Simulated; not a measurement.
# Co2Sc2O4, PBE: a self-consistent calculation at fixed positions

Program: an electronic-structure code (development build), plane waves with its own PAW datasets. The cell is a known structure type with other elements put in, at an estimated volume. It was generated, and needn't be a real material.

## Input

Lengths are in Å, energies in eV and positions fractional. Keys for the starting density, mixing and convergence are left out.

```yaml
crystal:
  lattice:
    - [1.529804, 2.649696, 0.0]
    - [-1.529804, 2.649696, 0.0]
    - [0.0, 0.0, 11.721992]
  atoms:
    - { symbol: Co, position: [0.3333, 0.3334, 0.25] }
    - { symbol: Co, position: [0.6666, 0.6667, 0.75] }
    - { symbol: Sc, position: [0.0, 0.0, 0.0] }
    - { symbol: Sc, position: [0.0, 0.0, 0.5] }
    - { symbol: O, position: [0.3333, 0.3334, 0.0818] }
    - { symbol: O, position: [0.6666, 0.6667, 0.5818] }
    - { symbol: O, position: [0.3333, 0.3334, 0.4182] }
    - { symbol: O, position: [0.6667, 0.6667, 0.9182] }
kpoints:
  mp_grid: { grid: [7, 7, 2], shift: [0.0, 0.0, 0.5] }
magnetization:
  spin_polarized: false
scf:
  occupations: { method: fermi_dirac }
  lower_state_search: "off"
hamiltonian:
  pseudopotentials: { kind: paw }
  xc: pbe
basis:
  ecutwfc: 420
```

## Result

- Free energy: -16799.0834 eV per cell, -2099.8854 eV per atom (its zero depends on the PAW datasets)
- Energy extrapolated to zero smearing: -16798.9058 eV per cell
- Valence electrons: 80
- k-points at the start of the run: 49
- Spin: not polarised

Electrons near each atom are the smooth valence density's integral over a sphere (radii in Å: Co 1.39, Sc 1.40, O 0.95). The spheres may overlap, only waves up to 11 Å⁻¹ are summed, and the values aren't ionic charges.

| Atom | Electrons |
|---|---|
| Co 1 | 16.37 |
| Co 2 | 16.37 |
| Sc 3 | 10.67 |
| Sc 4 | 10.67 |
| O 5 | 5.81 |
| O 6 | 5.81 |
| O 7 | 5.81 |
| O 8 | 5.81 |

Long-wave Fourier components of the smooth valence density, as its integral over the cell times exp(-iG·r), in electrons:

| h k l | d, Å | Re | Im |
|---|---|---|---|
| 0 0 2 | 5.861 | -1.01 | 0.00 |
| 0 0 4 | 2.930 | 29.1 | 0.00 |
| 0 1 0 | 2.650 | -8.60 | 0.01 |
| 1 0 0 | 2.650 | -8.60 | 0.00 |
| 1 1 0 | 2.650 | -8.60 | 0.00 |
| 0 1 1 | 2.584 | -26.8 | 0.01 |
| 0 1 -1 | 2.584 | 26.8 | -0.01 |
| 1 0 1 | 2.584 | -26.8 | -0.01 |
| 1 0 -1 | 2.584 | 26.8 | 0.01 |
| 1 1 1 | 2.584 | 26.8 | 0.00 |
| 1 1 -1 | 2.584 | -26.8 | 0.00 |
| 0 1 2 | 2.414 | 17.4 | 0.00 |
| 0 1 -2 | 2.414 | 17.4 | 0.00 |
| 1 0 2 | 2.414 | 17.4 | 0.00 |

This state isn't known to be the ground state.
